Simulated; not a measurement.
# Au2Na4, LDA with spin-orbit coupling: a self-consistent calculation at fixed positions

Program: an electronic-structure code (development build), plane waves with its own PAW datasets. The cell matches entry 1510247 of the Crystallography Open Database, at 0.974 times its volume per atom.

## Input

Lengths are in Å, energies in eV and positions fractional. Keys for the starting density, mixing and convergence are left out.

```yaml
crystal:
  lattice:
    - [0.0, 0.0, 5.473972]
    - [3.676245, -3.676245, 2.736986]
    - [3.676245, 3.676245, -2.736986]
  atoms:
    - { symbol: Au, position: [0.25, 0.0, 0.0] }
    - { symbol: Au, position: [0.75, 0.0, 0.0] }
    - { symbol: Na, position: [0.658, 0.5, 0.816] }
    - { symbol: Na, position: [0.158, 0.184, 0.5] }
    - { symbol: Na, position: [0.342, 0.5, 0.184] }
    - { symbol: Na, position: [0.842, 0.816, 0.5] }
kpoints:
  mp_grid: { grid: [4, 4, 4], shift: [0.0, 0.5, 0.5] }
magnetization:
  noncollinear: true
  spin_orbit: true
scf:
  occupations: { method: fermi_dirac }
hamiltonian:
  pseudopotentials: { kind: paw_fr }
  xc: lda
basis:
  ecutwfc: 420
```

## Result

- Free energy: -31669.8595 eV per cell, -5278.3099 eV per atom (its zero depends on the PAW datasets)
- Energy extrapolated to zero smearing: -31669.8301 eV per cell
- Valence electrons: 74
- k-points at the start of the run: 64 (the crystal's symmetry wasn't imposed)
- Spin: spinor wavefunctions, with every site's spin moment under 0.01 μB

Electrons near each atom are the smooth valence density's integral over a sphere (radii in Å: Au 1.40, Na 1.40). The spheres may overlap, only waves up to 11 Å⁻¹ are summed, and the values aren't ionic charges.

| Atom | Electrons |
|---|---|
| Au 1 | 17.81 |
| Au 2 | 17.81 |
| Na 3 | 8.31 |
| Na 4 | 8.31 |
| Na 5 | 8.31 |
| Na 6 | 8.31 |

Long-wave Fourier components of the smooth valence density, as its integral over the cell times exp(-iG·r), in electrons:

| h k l | d, Å | Re | Im |
|---|---|---|---|
| 0 0 1 | 5.199 | 22.9 | 0.00 |
| 0 1 0 | 5.199 | 22.9 | 0.00 |
| 0 1 1 | 3.676 | 15.7 | 0.00 |
| 0 1 -1 | 3.676 | 15.7 | 0.00 |
| 1 0 1 | 2.819 | -19.8 | 0.00 |
| 1 1 1 | 2.819 | 19.8 | 0.00 |
| 1 -1 0 | 2.819 | 19.8 | 0.00 |
| 1 -1 -1 | 2.819 | -19.8 | 0.00 |
| 1 0 -2 | 2.819 | 19.8 | 0.00 |
| 1 1 -2 | 2.819 | -19.8 | 0.00 |
| 1 2 0 | 2.819 | -19.8 | 0.00 |
| 1 2 -1 | 2.819 | 19.8 | 0.00 |
| 2 1 -1 | 2.737 | 4.18 | 0.00 |
| 0 0 2 | 2.599 | 24.1 | 0.00 |

This state isn't known to be the ground state.
